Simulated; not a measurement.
# K2Cl2O4, PBE: a self-consistent calculation at fixed positions

Program: an electronic-structure code (development build), plane waves with its own PAW datasets. The cell is strained, with displaced atoms. It was generated, and needn't be a real material.

## Input

Lengths are in Å, energies in eV and positions fractional. Keys for the starting density, mixing and convergence are left out.

```yaml
crystal:
  lattice:
    - [3.088723, 3.359978, 0.06911]
    - [2.906573, -3.184543, -0.054485]
    - [-0.017555, -0.142885, -7.314588]
  atoms:
    - { symbol: K, position: [0.0155, 0.998028, 0.010255] }
    - { symbol: K, position: [0.999214, 0.971891, 0.46651] }
    - { symbol: Cl, position: [0.4827, 0.575286, 0.740116] }
    - { symbol: Cl, position: [0.536439, 0.46233, 0.258008] }
    - { symbol: O, position: [0.198604, 0.477267, 0.741821] }
    - { symbol: O, position: [0.865496, 0.551208, 0.243347] }
    - { symbol: O, position: [0.48018, 0.107642, 0.239356] }
    - { symbol: O, position: [0.565433, 0.877459, 0.753368] }
kpoints:
  mp_grid: { grid: [4, 4, 3], shift: [0.0, 0.5, 0.5] }
magnetization:
  spin_polarized: false
scf:
  occupations: { method: gaussian, width: 0.0493 }
  lower_state_search: "off"
hamiltonian:
  pseudopotentials: { kind: paw }
  xc: pbe
basis:
  ecutwfc: 420
```

## Result

- Free energy: -7495.9524 eV per cell, -936.9941 eV per atom (its zero depends on the PAW datasets)
- Energy extrapolated to zero smearing: -7495.9524 eV per cell
- Valence electrons: 56
- k-points at the start of the run: 24
- Spin: not polarised

Electrons near each atom are the smooth valence density's integral over a sphere (radii in Å: K 1.40, Cl 1.28, O 0.95). The spheres may overlap, only waves up to 11 Å⁻¹ are summed, and the values aren't ionic charges.

| Atom | Electrons |
|---|---|
| K 1 | 7.84 |
| K 2 | 7.85 |
| Cl 3 | 9.80 |
| Cl 4 | 7.71 |
| O 5 | 6.23 |
| O 6 | 5.86 |
| O 7 | 5.82 |
| O 8 | 6.23 |

Long-wave Fourier components of the smooth valence density, as its integral over the cell times exp(-iG·r), in electrons:

| h k l | d, Å | Re | Im |
|---|---|---|---|
| 0 0 1 | 7.311 | -0.06 | -2.06 |
| 1 0 0 | 4.545 | -1.47 | 0.49 |
| 0 1 0 | 4.294 | 1.57 | 3.48 |
| 1 0 -1 | 3.911 | -6.98 | 3.00 |
| 1 0 1 | 3.811 | 7.32 | -3.44 |
| 0 1 1 | 3.740 | -5.70 | -2.98 |
| 0 1 -1 | 3.666 | 7.79 | 0.84 |
| 0 0 2 | 3.655 | -16.6 | 0.18 |
| 1 -1 0 | 3.266 | 9.51 | 0.05 |
| 1 -1 -1 | 3.026 | 18.7 | -1.10 |
| 1 1 0 | 2.994 | 2.48 | 1.87 |
| 1 -1 1 | 2.941 | -19.3 | 0.55 |
| 1 0 -2 | 2.890 | 19.7 | -2.62 |
| 0 1 2 | 2.815 | 15.8 | 0.91 |

This state isn't known to be the ground state.
